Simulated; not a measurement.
# CH4, r2SCAN: a self-consistent calculation at fixed positions

Program: an electronic-structure code (development build), plane waves with its own PAW datasets. The system is an isolated atom, molecule or cluster in a periodic box.

## Input

Lengths are in Å, energies in eV and positions fractional. Keys for the starting density, mixing and convergence are left out.

```yaml
crystal:
  lattice:
    - [8.859305, 0.0, 0.0]
    - [0.0, 8.852228, 0.0]
    - [0.0, 0.0, 8.804768]
  atoms:
    - { symbol: C, position: [0.514186356, 0.524927807, 0.526642869] }
    - { symbol: H, position: [0.593483579, 0.593158552, 0.590965587] }
    - { symbol: H, position: [0.504119989, 0.565499826, 0.409034413] }
    - { symbol: H, position: [0.406516421, 0.53060623, 0.575111018] }
    - { symbol: H, position: [0.562318829, 0.406841448, 0.538997521] }
kpoints:
  mp_grid: { grid: [1, 1, 1], shift: [0.0, 0.0, 0.0] }
magnetization:
  spin_polarized: false
scf:
  occupations: { method: gaussian, width: 0.0113 }
  lower_state_search: "off"
hamiltonian:
  pseudopotentials: { kind: paw }
  xc: r2scan
basis:
  ecutwfc: 500
```

## Result

- Free energy: -316.5823 eV per cell, -63.3165 eV per atom (its zero depends on the PAW datasets)
- Energy extrapolated to zero smearing: -316.5823 eV per cell
- Valence electrons: 8
- k-points at the start of the run: 1
- Spin: not polarised

Electrons near each atom are the smooth valence density's integral over a sphere (radii in Å: C 1.06, H 0.66). The spheres may overlap, only waves up to 11 Å⁻¹ are summed, and the values aren't ionic charges.

| Atom | Electrons |
|---|---|
| C 1 | 4.60 |
| H 2 | 0.88 |
| H 3 | 0.86 |
| H 4 | 0.93 |
| H 5 | 0.82 |

Long-wave Fourier components of the smooth valence density, as its integral over the cell times exp(-iG·r), in electrons:

| h k l | d, Å | Re | Im |
|---|---|---|---|
| 1 0 0 | 8.859 | -7.18 | 0.72 |
| 0 1 0 | 8.852 | -7.11 | 1.14 |
| 0 0 1 | 8.805 | -7.09 | 1.28 |
| 1 1 0 | 6.262 | 6.34 | -1.57 |
| 1 -1 0 | 6.262 | 6.46 | 0.45 |
| 1 0 1 | 6.245 | 6.23 | -1.70 |
| 1 0 -1 | 6.245 | 6.53 | 0.42 |
| 0 1 1 | 6.243 | 6.19 | -2.07 |
| 0 1 -1 | 6.243 | 6.46 | 0.18 |
| 1 1 1 | 5.103 | -5.48 | 2.22 |
| 1 1 -1 | 5.103 | -5.86 | 0.46 |
| 1 -1 1 | 5.103 | -5.73 | 0.65 |
| 1 -1 -1 | 5.103 | -5.75 | -1.33 |
| 2 0 0 | 4.430 | 5.19 | -1.16 |

This state isn't known to be the ground state.
